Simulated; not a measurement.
# TlSe2Nb2, ωPBEh: a self-consistent calculation at fixed positions

Program: an electronic-structure code (development build), plane waves with its own PAW datasets. The cell is a known structure type with other elements put in, at an estimated volume. It was generated, and needn't be a real material.

## Input

Lengths are in Å, energies in eV and positions fractional. Keys for the starting density, mixing and convergence are left out.

```yaml
crystal:
  lattice:
    - [0.0, 3.907756, 0.0]
    - [3.907756, 0.0, 0.0]
    - [1.953878, 1.953878, -6.853974]
  atoms:
    - { symbol: Tl, position: [0.0, 0.0, 0.0] }
    - { symbol: Se, position: [0.3537, 0.3537, 0.2926] }
    - { symbol: Se, position: [0.6463, 0.6463, 0.7074] }
    - { symbol: Nb, position: [0.75, 0.25, 0.5] }
    - { symbol: Nb, position: [0.25, 0.75, 0.5] }
kpoints:
  mp_grid: { grid: [3, 3, 2], shift: [0, 0, 0] }
magnetization:
  spin_polarized: false
scf:
  occupations: { method: fermi_dirac }
hamiltonian:
  pseudopotentials: { kind: paw }
  xc: wpbeh
basis:
  ecutwfc: 420
```

## Result

The hybrid ran on the mesh above. Its free energy and density were then corrected to a 5×5×3 mesh, by adding the change that a PBE run showed between the two meshes.

- Free energy: -31482.0705 eV per cell, -6296.4141 eV per atom (its zero depends on the PAW datasets)
- Valence electrons: 71
- k-points at the start of the run: 8
- Spin: not polarised

Electrons near each atom are the smooth valence density's integral over a sphere (radii in Å: Tl 1.40, Se 1.40, Nb 1.40). The spheres may overlap, only waves up to 11 Å⁻¹ are summed, and the values aren't ionic charges.

| Atom | Electrons |
|---|---|
| Tl 1 | 11.13 |
| Se 2 | 15.67 |
| Se 3 | 15.67 |
| Nb 4 | 11.98 |
| Nb 5 | 11.98 |

Long-wave Fourier components of the smooth valence density, as its integral over the cell times exp(-iG·r), in electrons:

| h k l | d, Å | Re | Im |
|---|---|---|---|
| 0 0 1 | 6.854 | -19.2 | 0.00 |
| 0 1 0 | 3.758 | -6.54 | 0.00 |
| 1 0 0 | 3.758 | -6.54 | 0.00 |
| 0 1 1 | 3.758 | -6.54 | 0.00 |
| 1 0 1 | 3.758 | -6.54 | 0.00 |
| 0 0 2 | 3.427 | 3.30 | 0.00 |
| 0 1 -1 | 2.970 | 26.8 | 0.00 |
| 1 0 -1 | 2.970 | 26.8 | 0.00 |
| 0 1 2 | 2.970 | 26.8 | 0.00 |
| 1 0 2 | 2.970 | 26.8 | 0.00 |
| 1 1 1 | 2.763 | 14.8 | 0.00 |
| 1 -1 0 | 2.763 | 14.8 | 0.00 |
| 1 1 0 | 2.563 | 11.8 | 0.00 |
| 1 1 2 | 2.563 | 11.8 | 0.00 |

This state isn't known to be the ground state.
